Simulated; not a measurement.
# Br6Cd, PBEsol: a self-consistent calculation at fixed positions

Program: an electronic-structure code (development build), plane waves with its own PAW datasets. The system is an isolated atom, molecule or cluster in a periodic box.

## Input

Lengths are in Å, energies in eV and positions fractional. Keys for the starting density, mixing and convergence are left out.

```yaml
crystal:
  lattice:
    - [13.061175, 0.0, 0.0]
    - [0.0, 13.061175, 0.0]
    - [0.0, 0.0, 13.061175]
  atoms:
    - { symbol: Br, position: [0.5, 0.304036517, 0.382262161] }
    - { symbol: Br, position: [0.330290976, 0.40201838, 0.617737839] }
    - { symbol: Br, position: [0.330290976, 0.59798162, 0.382262161] }
    - { symbol: Br, position: [0.669709024, 0.40201838, 0.617737839] }
    - { symbol: Br, position: [0.669709024, 0.59798162, 0.382262161] }
    - { symbol: Cd, position: [0.5, 0.5, 0.5] }
    - { symbol: Br, position: [0.5, 0.695963483, 0.617737839] }
kpoints:
  mp_grid: { grid: [1, 1, 1], shift: [0.0, 0.0, 0.0] }
magnetization:
  spin_polarized: false
scf:
  occupations: { method: fermi_dirac }
  lower_state_search: "off"
hamiltonian:
  pseudopotentials: { kind: paw }
  xc: pbesol
basis:
  ecutwfc: 420
```

## Result

- Free energy: -24599.4715 eV per cell, -3514.2102 eV per atom (its zero depends on the PAW datasets)
- Energy extrapolated to zero smearing: -24599.0159 eV per cell
- Valence electrons: 62
- k-points at the start of the run: 1
- Spin: not polarised

Electrons near each atom are the smooth valence density's integral over a sphere (radii in Å: Br 1.40, Cd 1.40). The spheres may overlap, only waves up to 11 Å⁻¹ are summed, and the values aren't ionic charges.

| Atom | Electrons |
|---|---|
| Br 1 | 5.78 |
| Br 2 | 5.78 |
| Br 3 | 5.78 |
| Br 4 | 5.78 |
| Br 5 | 5.78 |
| Cd 6 | 18.39 |
| Br 7 | 5.78 |

Long-wave Fourier components of the smooth valence density, as its integral over the cell times exp(-iG·r), in electrons:

| h k l | d, Å | Re | Im |
|---|---|---|---|
| 0 0 1 | 13.061 | -49.0 | 0.00 |
| 0 1 0 | 13.061 | -45.6 | 0.00 |
| 1 0 0 | 13.061 | -45.7 | 0.00 |
| 0 1 1 | 9.236 | 39.1 | 0.00 |
| 0 1 -1 | 9.236 | 35.5 | 0.00 |
| 1 0 1 | 9.236 | 37.4 | 0.00 |
| 1 0 -1 | 9.236 | 37.4 | 0.00 |
| 1 1 0 | 9.236 | 33.1 | 0.00 |
| 1 -1 0 | 9.236 | 33.1 | 0.00 |
| 1 1 1 | 7.541 | -25.3 | 0.00 |
| 1 1 -1 | 7.541 | -31.6 | 0.00 |
| 1 -1 1 | 7.541 | -31.6 | 0.00 |
| 1 -1 -1 | 7.541 | -25.3 | 0.00 |
| 0 0 2 | 6.531 | 21.2 | 0.00 |

This state isn't known to be the ground state.
